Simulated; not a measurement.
# Si4Ir4, PBE: a self-consistent calculation at fixed positions

Program: an electronic-structure code (development build), plane waves with its own PAW datasets. The cell is a known structure type with other elements put in, then strained and with its atoms displaced. It was generated, and needn't be a real material.

## Input

Lengths are in Å, energies in eV and positions fractional. Keys for the starting density, mixing and convergence are left out.

```yaml
crystal:
  lattice:
    - [4.786551, 0.000669, -4.6e-05]
    - [0.000669, 4.788293, -0.000332]
    - [-4.6e-05, -0.000332, 4.786733]
  atoms:
    - { symbol: Si, position: [0.832921, 0.841787, 0.851709] }
    - { symbol: Si, position: [0.658512, 0.157038, 0.336937] }
    - { symbol: Si, position: [0.350082, 0.653064, 0.165085] }
    - { symbol: Si, position: [0.175521, 0.327466, 0.64925] }
    - { symbol: Ir, position: [0.140983, 0.117595, 0.133247] }
    - { symbol: Ir, position: [0.354192, 0.875724, 0.658944] }
    - { symbol: Ir, position: [0.63896, 0.37812, 0.85447] }
    - { symbol: Ir, position: [0.862384, 0.656719, 0.364075] }
kpoints:
  mp_grid: { grid: [4, 4, 4], shift: [0.0, 0.0, 0.0] }
magnetization:
  spin_polarized: false
scf:
  occupations: { method: fermi_dirac }
  lower_state_search: "off"
hamiltonian:
  pseudopotentials: { kind: paw }
  xc: pbe
basis:
  ecutwfc: 420
```

## Result

- Free energy: -50288.0760 eV per cell, -6286.0095 eV per atom (its zero depends on the PAW datasets)
- Energy extrapolated to zero smearing: -50288.0539 eV per cell
- Valence electrons: 84
- k-points at the start of the run: 36
- Spin: not polarised

Electrons near each atom are the smooth valence density's integral over a sphere (radii in Å: Si 1.40, Ir 1.40). The spheres may overlap, only waves up to 11 Å⁻¹ are summed, and the values aren't ionic charges.

| Atom | Electrons |
|---|---|
| Si 1 | 3.94 |
| Si 2 | 3.72 |
| Si 3 | 3.81 |
| Si 4 | 3.86 |
| Ir 5 | 16.31 |
| Ir 6 | 16.34 |
| Ir 7 | 16.29 |
| Ir 8 | 16.24 |

Long-wave Fourier components of the smooth valence density, as the integral over the cell of the density times exp(-iG·r), in electrons:

| h k l | d, Å | Re | Im |
|---|---|---|---|
| 0 1 0 | 4.788 | 2.56 | 2.21 |
| 0 0 1 | 4.787 | 1.11 | 1.63 |
| 1 0 0 | 4.787 | -0.02 | -0.55 |
| 1 1 0 | 3.386 | 0.72 | -19.5 |
| 0 1 -1 | 3.385 | -0.61 | -16.3 |
| 0 1 1 | 3.385 | 1.39 | -18.4 |
| 1 -1 0 | 3.385 | 2.68 | -22.3 |
| 1 0 -1 | 3.385 | -1.43 | 18.5 |
| 1 0 1 | 3.385 | 0.02 | -20.6 |
| 1 1 -1 | 2.764 | 8.62 | -16.0 |
| 1 1 1 | 2.764 | 13.6 | 10.9 |
| 1 -1 1 | 2.764 | 10.2 | -14.7 |
| 1 -1 -1 | 2.764 | 8.64 | 14.8 |
| 0 2 0 | 2.394 | -2.53 | 0.58 |

This state isn't known to be the ground state.
